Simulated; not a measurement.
# CaAl2Ge2, LDA with spin-orbit coupling: a self-consistent calculation at fixed positions

Program: an electronic-structure code (development build), plane waves with its own PAW datasets. The cell is strained, with displaced atoms. It was generated, and needn't be a real material.

## Input

Lengths are in Å, energies in eV and positions fractional. Keys for the starting density, mixing and convergence are left out.

```yaml
crystal:
  lattice:
    - [4.170815, -0.152669, 0.031351]
    - [-2.217623, 3.685333, -0.0541]
    - [0.05388, -0.076252, 7.370085]
  atoms:
    - { symbol: Ca, position: [0.038012, 0.979424, 0.999544] }
    - { symbol: Al, position: [0.332365, 0.684518, 0.644317] }
    - { symbol: Al, position: [0.718454, 0.380375, 0.351564] }
    - { symbol: Ge, position: [0.293953, 0.685565, 0.222449] }
    - { symbol: Ge, position: [0.698335, 0.382003, 0.73201] }
kpoints:
  mp_grid: { grid: [5, 5, 3], shift: [0.0, 0.5, 0.0] }
magnetization:
  noncollinear: true
  spin_orbit: true
scf:
  occupations: { method: methfessel_paxton, width: 0.0473 }
hamiltonian:
  pseudopotentials: { kind: paw_fr }
  xc: lda
basis:
  ecutwfc: 420
```

## Result

- Free energy: -11231.0470 eV per cell, -2246.2094 eV per atom (its zero depends on the PAW datasets)
- Energy extrapolated to zero smearing: -11231.0470 eV per cell
- Valence electrons: 44
- k-points at the start of the run: 38
- Spin: spinor wavefunctions, with every site's spin moment under 0.01 μB

Electrons near each atom are the smooth valence density's integral over a sphere (radii in Å: Ca 1.40, Al 1.40, Ge 1.40). The spheres may overlap, only waves up to 11 Å⁻¹ are summed, and the values aren't ionic charges.

| Atom | Electrons |
|---|---|
| Ca 1 | 8.55 |
| Al 2 | 2.10 |
| Al 3 | 2.07 |
| Ge 4 | 13.20 |
| Ge 5 | 13.20 |

Long-wave Fourier components of the smooth valence density, as its integral over the cell times exp(-iG·r), in electrons:

| h k l | d, Å | Re | Im |
|---|---|---|---|
| 0 0 1 | 7.368 | 6.83 | 0.07 |
| 1 -1 0 | 3.723 | -7.88 | -5.56 |
| 0 0 2 | 3.684 | -14.8 | -6.11 |
| 0 1 0 | 3.601 | -6.78 | 3.69 |
| 1 0 0 | 3.495 | -0.65 | -1.59 |
| 1 -1 1 | 3.354 | 20.2 | 3.74 |
| 1 -1 -1 | 3.293 | -9.62 | -3.71 |
| 0 1 -1 | 3.261 | -8.71 | 6.43 |
| 0 1 1 | 3.210 | 21.6 | -0.25 |
| 1 0 1 | 3.160 | -12.3 | -4.78 |
| 1 0 -1 | 3.156 | 23.9 | -3.52 |
| 1 -1 2 | 2.649 | 15.4 | 4.21 |
| 0 1 -2 | 2.602 | 12.9 | -3.84 |
| 1 -1 -2 | 2.590 | 14.3 | -2.27 |

This state isn't known to be the ground state.
